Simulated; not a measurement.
# As4K4Pd2, PBE0: a self-consistent calculation at fixed positions

Program: an electronic-structure code (development build), plane waves with its own PAW datasets. The cell is a known structure type with other elements put in, at an estimated volume. It was generated, and needn't be a real material.

## Input

Lengths are in Å, energies in eV and positions fractional. Keys for the starting density, mixing and convergence are left out.

```yaml
crystal:
  lattice:
    - [6.469145, 0.0, 0.0]
    - [3.234573, -7.073814, 0.0]
    - [0.0, 0.0, -6.005973]
  atoms:
    - { symbol: As, position: [0.2822, 0.7764, 0.75] }
    - { symbol: As, position: [0.7178, 0.2236, 0.25] }
    - { symbol: As, position: [0.0586, 0.2236, 0.25] }
    - { symbol: As, position: [0.9414, 0.7764, 0.75] }
    - { symbol: K, position: [0.4194, 0.1612, 0.75] }
    - { symbol: K, position: [0.5806, 0.8388, 0.25] }
    - { symbol: Pd, position: [0.0, 0.0, 0.0] }
    - { symbol: Pd, position: [0.0, 0.0, 0.5] }
    - { symbol: K, position: [0.7118, 0.5764, 0.75] }
    - { symbol: K, position: [0.2882, 0.4236, 0.25] }
kpoints:
  mp_grid: { grid: [2, 2, 2], shift: [0, 0, 0] }
magnetization:
  spin_polarized: false
scf:
  occupations: { method: methfessel_paxton, width: 0.2138 }
hamiltonian:
  pseudopotentials: { kind: paw }
  xc: pbe0
basis:
  ecutwfc: 420
```

## Result

The hybrid ran on the mesh above. Its free energy and density were then corrected to a 3×3×3 mesh, by adding the change that a PBE run showed between the two meshes.

- Free energy: -39535.5073 eV per cell, -3953.5507 eV per atom (its zero depends on the PAW datasets)
- Valence electrons: 132
- k-points at the start of the run: 6
- Spin: not polarised

Electrons near each atom are the smooth valence density's integral over a sphere (radii in Å: As 1.40, K 1.40, Pd 1.40). The spheres may overlap, only waves up to 11 Å⁻¹ are summed, and the values aren't ionic charges.

| Atom | Electrons |
|---|---|
| As 1 | 14.48 |
| As 2 | 14.48 |
| As 3 | 14.48 |
| As 4 | 14.48 |
| K 5 | 7.82 |
| K 6 | 7.82 |
| Pd 7 | 17.55 |
| Pd 8 | 17.55 |
| K 9 | 8.06 |
| K 10 | 8.06 |

Long-wave Fourier components of the smooth valence density, as its integral over the cell times exp(-iG·r), in electrons:

| h k l | d, Å | Re | Im |
|---|---|---|---|
| 0 1 0 | 7.074 | 36.9 | 0.00 |
| 1 0 0 | 5.883 | 35.2 | 0.00 |
| 1 1 0 | 5.883 | 35.2 | 0.00 |
| 0 1 1 | 4.578 | -44.1 | 0.00 |
| 0 1 -1 | 4.578 | 44.1 | 0.00 |
| 1 0 1 | 4.203 | 8.58 | 0.00 |
| 1 0 -1 | 4.203 | -8.58 | 0.00 |
| 1 1 1 | 4.203 | -8.58 | 0.00 |
| 1 1 -1 | 4.203 | 8.58 | 0.00 |
| 1 2 0 | 3.811 | 23.1 | 0.00 |
| 1 -1 0 | 3.811 | 23.1 | 0.00 |
| 0 2 0 | 3.537 | -14.3 | 0.00 |
| 2 1 0 | 3.235 | 22.5 | 0.00 |
| 1 2 1 | 3.218 | -35.9 | 0.00 |

This state isn't known to be the ground state.
